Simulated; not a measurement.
# Ba2Zn2As2F2, r2SCAN: a self-consistent calculation at fixed positions

Program: an electronic-structure code (development build), plane waves with its own PAW datasets. The cell is a known structure type with other elements put in, at an estimated volume. It was generated, and needn't be a real material.

## Input

Lengths are in Å, energies in eV and positions fractional. Keys for the starting density, mixing and convergence are left out.

```yaml
crystal:
  lattice:
    - [4.225523, 0.0, 0.0]
    - [0.0, 4.225523, 0.0]
    - [0.0, 0.0, 9.614851]
  atoms:
    - { symbol: Ba, position: [0.25, 0.25, 0.33177] }
    - { symbol: Ba, position: [0.75, 0.75, 0.66823] }
    - { symbol: Zn, position: [0.25, 0.75, 0.0] }
    - { symbol: Zn, position: [0.75, 0.25, 0.0] }
    - { symbol: As, position: [0.75, 0.75, 0.1491] }
    - { symbol: As, position: [0.25, 0.25, 0.8509] }
    - { symbol: F, position: [0.25, 0.75, 0.5] }
    - { symbol: F, position: [0.75, 0.25, 0.5] }
kpoints:
  mp_grid: { grid: [4, 4, 2], shift: [0.0, 0.0, 0.0] }
magnetization:
  spin_polarized: false
scf:
  occupations: { method: methfessel_paxton, width: 0.0362 }
  lower_state_search: "off"
hamiltonian:
  pseudopotentials: { kind: paw }
  xc: r2scan
basis:
  ecutwfc: 500
```

## Result

- Free energy: -29939.9592 eV per cell, -3742.4949 eV per atom (its zero depends on the PAW datasets)
- Energy extrapolated to zero smearing: -29939.9592 eV per cell
- Valence electrons: 88
- k-points at the start of the run: 12
- Spin: not polarised

Electrons near each atom are the smooth valence density's integral over a sphere (radii in Å: Ba 1.40, Zn 1.40, As 1.40, F 0.96). The spheres may overlap, only waves up to 11 Å⁻¹ are summed, and the values aren't ionic charges.

| Atom | Electrons |
|---|---|
| Ba 1 | 7.33 |
| Ba 2 | 7.33 |
| Zn 3 | 11.31 |
| Zn 4 | 11.31 |
| As 5 | 14.30 |
| As 6 | 14.30 |
| F 7 | 6.74 |
| F 8 | 6.74 |

Long-wave Fourier components of the smooth valence density, as its integral over the cell times exp(-iG·r), in electrons:

| h k l | d, Å | Re | Im |
|---|---|---|---|
| 0 0 1 | 9.615 | 17.6 | 0.00 |
| 0 0 2 | 4.807 | 19.3 | 0.00 |
| 0 1 1 | 3.868 | 10.2 | 0.00 |
| 0 1 -1 | 3.868 | -10.2 | 0.00 |
| 1 0 1 | 3.868 | 10.2 | 0.00 |
| 1 0 -1 | 3.868 | -10.2 | 0.00 |
| 0 0 3 | 3.205 | -6.37 | 0.00 |
| 0 1 2 | 3.174 | 26.5 | 0.00 |
| 0 1 -2 | 3.174 | -26.5 | 0.00 |
| 1 0 2 | 3.174 | 26.5 | 0.00 |
| 1 0 -2 | 3.174 | -26.5 | 0.00 |
| 1 1 0 | 2.988 | 0.90 | 0.00 |
| 1 -1 0 | 2.988 | -0.90 | 0.00 |
| 1 1 1 | 2.853 | -2.90 | 0.00 |

This state isn't known to be the ground state.
